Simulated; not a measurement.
# O16Cd8Sn4Be, a composed functional: a self-consistent calculation at fixed positions

Program: an electronic-structure code (development build), plane waves with its own PAW datasets. The cell is a crystal's, with a point defect. It was generated, and needn't be a real material.

## Input

Lengths are in Å, energies in eV and positions fractional. Keys for the starting density, mixing and convergence are left out.

```yaml
crystal:
  lattice:
    - [5.740005, -0.020506, -0.024239]
    - [-0.050516, 10.222963, 3.291498]
    - [-0.02791, -0.014079, 6.626594]
  atoms:
    - { symbol: O, position: [0.375854, 0.308718, 0.350598] }
    - { symbol: O, position: [0.371586, 0.307298, 0.842513] }
    - { symbol: O, position: [0.623365, 0.686357, 0.145229] }
    - { symbol: O, position: [0.641246, 0.694664, 0.658259] }
    - { symbol: O, position: [0.879734, 0.185987, 0.41153] }
    - { symbol: O, position: [0.865782, 0.185004, 0.905432] }
    - { symbol: O, position: [0.124376, 0.812986, 0.097926] }
    - { symbol: O, position: [0.128432, 0.823126, 0.588341] }
    - { symbol: Cd, position: [0.054555, 0.320613, 0.084581] }
    - { symbol: Cd, position: [0.051813, 0.318565, 0.589234] }
    - { symbol: Cd, position: [0.948243, 0.686928, 0.39977] }
    - { symbol: Cd, position: [0.939203, 0.685622, 0.895291] }
    - { symbol: Cd, position: [0.559374, 0.17894, 0.154131] }
    - { symbol: Cd, position: [0.548642, 0.18103, 0.658922] }
    - { symbol: Cd, position: [0.437601, 0.814801, 0.33521] }
    - { symbol: Cd, position: [0.437382, 0.821315, 0.831616] }
    - { symbol: Sn, position: [0.00507, 0.992997, 0.995091] }
    - { symbol: Sn, position: [0.99994, 0.990134, 0.503795] }
    - { symbol: Sn, position: [0.497467, 0.493669, 0.250026] }
    - { symbol: Sn, position: [0.509607, 0.501223, 0.742137] }
    - { symbol: O, position: [0.221362, 0.051952, 0.213267] }
    - { symbol: O, position: [0.205771, 0.045112, 0.731451] }
    - { symbol: O, position: [0.777054, 0.948038, 0.268734] }
    - { symbol: O, position: [0.770802, 0.942805, 0.767247] }
    - { symbol: O, position: [0.701287, 0.448344, 0.029472] }
    - { symbol: O, position: [0.704583, 0.44701, 0.533405] }
    - { symbol: O, position: [0.289435, 0.555861, 0.464657] }
    - { symbol: O, position: [0.302069, 0.553475, 0.974661] }
    - { symbol: Be, position: [0.592214, 0.997851, 0.009567] }
kpoints:
  mp_grid: { grid: [3, 2, 3], shift: [0.5, 0.5, 0.0] }
magnetization:
  spin_polarized: false
scf:
  occupations: { method: gaussian, width: 0.0249 }
  lower_state_search: "off"
hamiltonian:
  pseudopotentials: { kind: paw }
  xc:
    exchange: { pbe: { weight: 1.0, kappa: 0.707, mu: 0.1749 } }
    correlation: pbesol
total_charge: -1
basis:
  ecutwfc: 420
```

## Result

- Free energy: -98893.8736 eV per cell, -3410.1336 eV per atom (its zero depends on the PAW datasets)
- Energy extrapolated to zero smearing: -98893.8729 eV per cell
- Valence electrons: 315
- k-points at the start of the run: 9
- Spin: not polarised

Electrons near each atom are the smooth valence density's integral over a sphere (radii in Å: O 0.95, Cd 1.40, Sn 1.40, Be 1.31). The spheres may overlap, only waves up to 11 Å⁻¹ are summed, and the values aren't ionic charges.

| Atom | Electrons |
|---|---|
| O 1 | 5.64 |
| O 2 | 5.60 |
| O 3 | 5.60 |
| O 4 | 5.61 |
| O 5 | 5.58 |
| O 6 | 5.59 |
| O 7 | 5.67 |
| O 8 | 5.73 |
| Cd 9 | 18.55 |
| Cd 10 | 18.59 |
| Cd 11 | 18.60 |
| Cd 12 | 18.59 |
| Cd 13 | 18.67 |
| Cd 14 | 18.67 |
| Cd 15 | 18.64 |
| Cd 16 | 18.67 |
| Sn 17 | 12.78 |
| Sn 18 | 12.77 |
| Sn 19 | 12.73 |
| Sn 20 | 12.60 |
| O 21 | 5.61 |
| O 22 | 5.68 |
| O 23 | 5.66 |
| O 24 | 5.65 |
| O 25 | 5.66 |
| O 26 | 5.67 |
| O 27 | 5.63 |
| O 28 | 5.63 |
| Be 29 | 1.89 |

Long-wave Fourier components of the smooth valence density, as its integral over the cell times exp(-iG·r), in electrons:

| h k l | d, Å | Re | Im |
|---|---|---|---|
| 0 1 0 | 10.230 | 3.83 | 2.15 |
| 0 0 1 | 6.312 | 1.54 | 2.14 |
| 0 1 1 | 6.296 | 2.27 | 0.30 |
| 1 0 0 | 5.740 | -2.64 | 0.14 |
| 0 2 0 | 5.115 | -40.8 | 4.66 |
| 1 -1 0 | 5.021 | 11.2 | -3.26 |
| 1 1 0 | 4.990 | 12.5 | 1.24 |
| 0 1 -1 | 4.763 | 1.60 | -2.42 |
| 0 2 1 | 4.742 | 1.48 | -1.69 |
| 1 -1 -1 | 4.263 | -2.82 | -1.21 |
| 1 0 -1 | 4.259 | -0.06 | 0.50 |
| 1 0 1 | 4.234 | -3.63 | 1.82 |
| 1 1 1 | 4.220 | 0.48 | -2.78 |
| 1 -2 0 | 3.832 | -31.9 | -3.47 |

This state isn't known to be the ground state.
